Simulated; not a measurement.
# Li2Co4, r2SCAN: a self-consistent calculation at fixed positions

Program: an electronic-structure code (development build), plane waves with its own PAW datasets. The cell is disordered. It was generated, and needn't be a real material.

## Input

Lengths are in Å, energies in eV and positions fractional. Keys for the starting density, mixing and convergence are left out.

```yaml
crystal:
  lattice:
    - [4.293618, 0.419589, -0.304961]
    - [0.31511, 3.956618, 0.162536]
    - [0.046654, 0.171302, 4.214332]
  atoms:
    - { symbol: Li, position: [0.695511, 0.053083, 0.107769] }
    - { symbol: Li, position: [0.477823, 0.593633, 0.205686] }
    - { symbol: Co, position: [0.798753, 0.392094, 0.67983] }
    - { symbol: Co, position: [0.014912, 0.423677, 0.201134] }
    - { symbol: Co, position: [0.07266, 0.861204, 0.506329] }
    - { symbol: Co, position: [0.557014, 0.941384, 0.613482] }
kpoints:
  mp_grid: { grid: [4, 5, 4], shift: [0.5, 0.5, 0.0] }
magnetization:
  spin_polarized: false
scf:
  occupations: { method: fermi_dirac, width: 0.0115 }
  lower_state_search: "off"
hamiltonian:
  pseudopotentials: { kind: paw }
  xc: r2scan
basis:
  ecutwfc: 500
```

## Result

- Free energy: -20930.2708 eV per cell, -3488.3785 eV per atom (its zero depends on the PAW datasets)
- Energy extrapolated to zero smearing: -20930.2687 eV per cell
- Valence electrons: 74
- k-points at the start of the run: 40
- Spin: not polarised

Electrons near each atom are the smooth valence density's integral over a sphere (radii in Å: Li 1.40, Co 1.39). The spheres may overlap, only waves up to 11 Å⁻¹ are summed, and the values aren't ionic charges.

| Atom | Electrons |
|---|---|
| Li 1 | 3.64 |
| Li 2 | 3.43 |
| Co 3 | 17.03 |
| Co 4 | 16.79 |
| Co 5 | 16.97 |
| Co 6 | 17.01 |

Long-wave Fourier components of the smooth valence density, as its integral over the cell times exp(-iG·r), in electrons:

| h k l | d, Å | Re | Im |
|---|---|---|---|
| 1 0 0 | 4.249 | 15.2 | 13.0 |
| 0 0 1 | 4.193 | -24.8 | 5.69 |
| 0 1 0 | 3.896 | -1.00 | 1.02 |
| 1 1 0 | 3.166 | -6.64 | -10.8 |
| 1 0 -1 | 3.097 | 12.8 | 11.9 |
| 0 1 1 | 2.997 | -16.3 | -1.50 |
| 1 0 1 | 2.884 | -14.6 | -15.3 |
| 0 1 -1 | 2.730 | -13.4 | -20.7 |
| 1 -1 0 | 2.647 | -25.3 | -1.17 |
| 1 1 1 | 2.555 | -0.60 | 5.14 |
| 1 1 -1 | 2.499 | -11.9 | -5.44 |
| 1 -1 -1 | 2.355 | -4.33 | 15.8 |
| 1 -1 1 | 2.137 | 11.8 | 5.11 |
| 2 0 0 | 2.125 | 15.5 | -11.2 |

This state isn't known to be the ground state.
